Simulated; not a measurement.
# F2Sr2Se2Cu2, LC-ωPBE: a self-consistent calculation at fixed positions

Program: an electronic-structure code (development build), plane waves with its own PAW datasets. The cell matches entry 1528748 of the Crystallography Open Database, at 1.033 times its volume per atom.

## Input

Lengths are in Å, energies in eV and positions fractional. Keys for the starting density, mixing and convergence are left out.

```yaml
crystal:
  lattice:
    - [4.107569, 0.0, 0.0]
    - [0.0, 4.107569, 0.0]
    - [0.0, 0.0, 8.938992]
  atoms:
    - { symbol: F, position: [0.25, 0.75, 0.5] }
    - { symbol: F, position: [0.75, 0.25, 0.5] }
    - { symbol: Sr, position: [0.25, 0.25, 0.1601] }
    - { symbol: Sr, position: [0.75, 0.75, 0.8399] }
    - { symbol: Se, position: [0.25, 0.25, 0.6708] }
    - { symbol: Se, position: [0.75, 0.75, 0.3292] }
    - { symbol: Cu, position: [0.25, 0.75, 0.0] }
    - { symbol: Cu, position: [0.75, 0.25, 0.0] }
kpoints:
  mp_grid: { grid: [3, 3, 1], shift: [0, 0, 0] }
magnetization:
  spin_polarized: false
scf:
  occupations: { method: fermi_dirac, width: 0.0104 }
hamiltonian:
  pseudopotentials: { kind: paw }
  xc: lc_wpbe
total_charge: -1
basis:
  ecutwfc: 420
```

## Result

The hybrid ran on the mesh above. Its free energy and density were then corrected to a 5×5×2 mesh, by adding the change that a PBE run showed between the two meshes.

- Free energy: -32880.2086 eV per cell, -4110.0261 eV per atom (its zero depends on the PAW datasets)
- Valence electrons: 105
- k-points at the start of the run: 3
- Spin: not polarised

Electrons near each atom are the smooth valence density's integral over a sphere (radii in Å: F 0.96, Sr 1.40, Se 1.40, Cu 1.40). The spheres may overlap, only waves up to 11 Å⁻¹ are summed, and the values aren't ionic charges.

| Atom | Electrons |
|---|---|
| F 1 | 6.66 |
| F 2 | 6.66 |
| Sr 3 | 8.39 |
| Sr 4 | 8.39 |
| Se 5 | 14.72 |
| Se 6 | 14.72 |
| Cu 7 | 18.80 |
| Cu 8 | 18.80 |

Long-wave Fourier components of the smooth valence density, as its integral over the cell times exp(-iG·r), in electrons:

| h k l | d, Å | Re | Im |
|---|---|---|---|
| 0 0 1 | 8.939 | 18.0 | 0.00 |
| 0 0 2 | 4.470 | 25.9 | 0.00 |
| 0 1 1 | 3.732 | 11.9 | 0.00 |
| 0 1 -1 | 3.732 | -11.9 | 0.00 |
| 1 0 1 | 3.732 | 11.9 | 0.00 |
| 1 0 -1 | 3.732 | -11.9 | 0.00 |
| 0 1 2 | 3.024 | -26.5 | 0.00 |
| 0 1 -2 | 3.024 | 26.5 | 0.00 |
| 1 0 2 | 3.024 | -26.5 | 0.00 |
| 1 0 -2 | 3.024 | 26.5 | 0.00 |
| 0 0 3 | 2.980 | 30.8 | 0.00 |
| 1 1 0 | 2.905 | 9.93 | 0.00 |
| 1 -1 0 | 2.905 | -9.93 | 0.00 |
| 1 1 1 | 2.762 | 22.5 | 0.00 |

This state isn't known to be the ground state.
